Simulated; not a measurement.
# YAl2Ru2, r2SCAN: a self-consistent calculation at fixed positions

Program: an electronic-structure code (development build), plane waves with its own PAW datasets. The cell is a known structure type with other elements put in, at an estimated volume. It was generated, and needn't be a real material.

## Input

Lengths are in Å, energies in eV and positions fractional. Keys for the starting density, mixing and convergence are left out.

```yaml
crystal:
  lattice:
    - [4.05981, 0.0, 0.0]
    - [-2.029905, 3.515903, 0.0]
    - [0.0, 0.0, 6.977188]
  atoms:
    - { symbol: "Y", position: [0.0, 0.0, 0.0] }
    - { symbol: Al, position: [0.3333, 0.6667, 0.6293] }
    - { symbol: Al, position: [0.6667, 0.3333, 0.3707] }
    - { symbol: Ru, position: [0.3333, 0.6667, 0.26217] }
    - { symbol: Ru, position: [0.6667, 0.3333, 0.73783] }
kpoints:
  mp_grid: { grid: [5, 5, 3], shift: [0.0, 0.0, 0.0] }
magnetization:
  spin_polarized: false
scf:
  occupations: { method: tetrahedron }
  lower_state_search: "off"
hamiltonian:
  pseudopotentials: { kind: paw }
  xc: r2scan
basis:
  ecutwfc: 500
```

## Result

- Free energy: -16722.3996 eV per cell, -3344.4799 eV per atom (its zero depends on the PAW datasets)
- Valence electrons: 49
- k-points at the start of the run: 24
- Spin: not polarised

Electrons near each atom are the smooth valence density's integral over a sphere (radii in Å: Y 1.40, Al 1.40, Ru 1.40). The spheres may overlap, only waves up to 11 Å⁻¹ are summed, and the values aren't ionic charges.

| Atom | Electrons |
|---|---|
| Y 1 | 8.85 |
| Al 2 | 2.37 |
| Al 3 | 2.37 |
| Ru 4 | 15.35 |
| Ru 5 | 15.35 |

Long-wave Fourier components of the smooth valence density, as its integral over the cell times exp(-iG·r), in electrons:

| h k l | d, Å | Re | Im |
|---|---|---|---|
| 0 0 1 | 6.977 | 3.94 | 0.00 |
| 1 0 0 | 3.516 | -5.78 | 0.00 |
| 0 1 0 | 3.516 | -5.78 | 0.00 |
| 1 -1 0 | 3.516 | -5.79 | 0.00 |
| 0 0 2 | 3.489 | -15.8 | 0.00 |
| 0 1 1 | 3.140 | 23.3 | 0.00 |
| 0 1 -1 | 3.140 | -10.1 | 0.00 |
| 1 0 1 | 3.140 | -10.1 | 0.00 |
| 1 0 -1 | 3.140 | 23.3 | 0.00 |
| 1 -1 1 | 3.140 | 23.3 | 0.00 |
| 1 -1 -1 | 3.140 | -10.1 | 0.00 |
| 1 0 2 | 2.476 | 13.9 | 0.00 |
| 1 0 -2 | 2.476 | 9.94 | 0.00 |
| 0 1 2 | 2.476 | 9.94 | 0.00 |

This state isn't known to be the ground state.
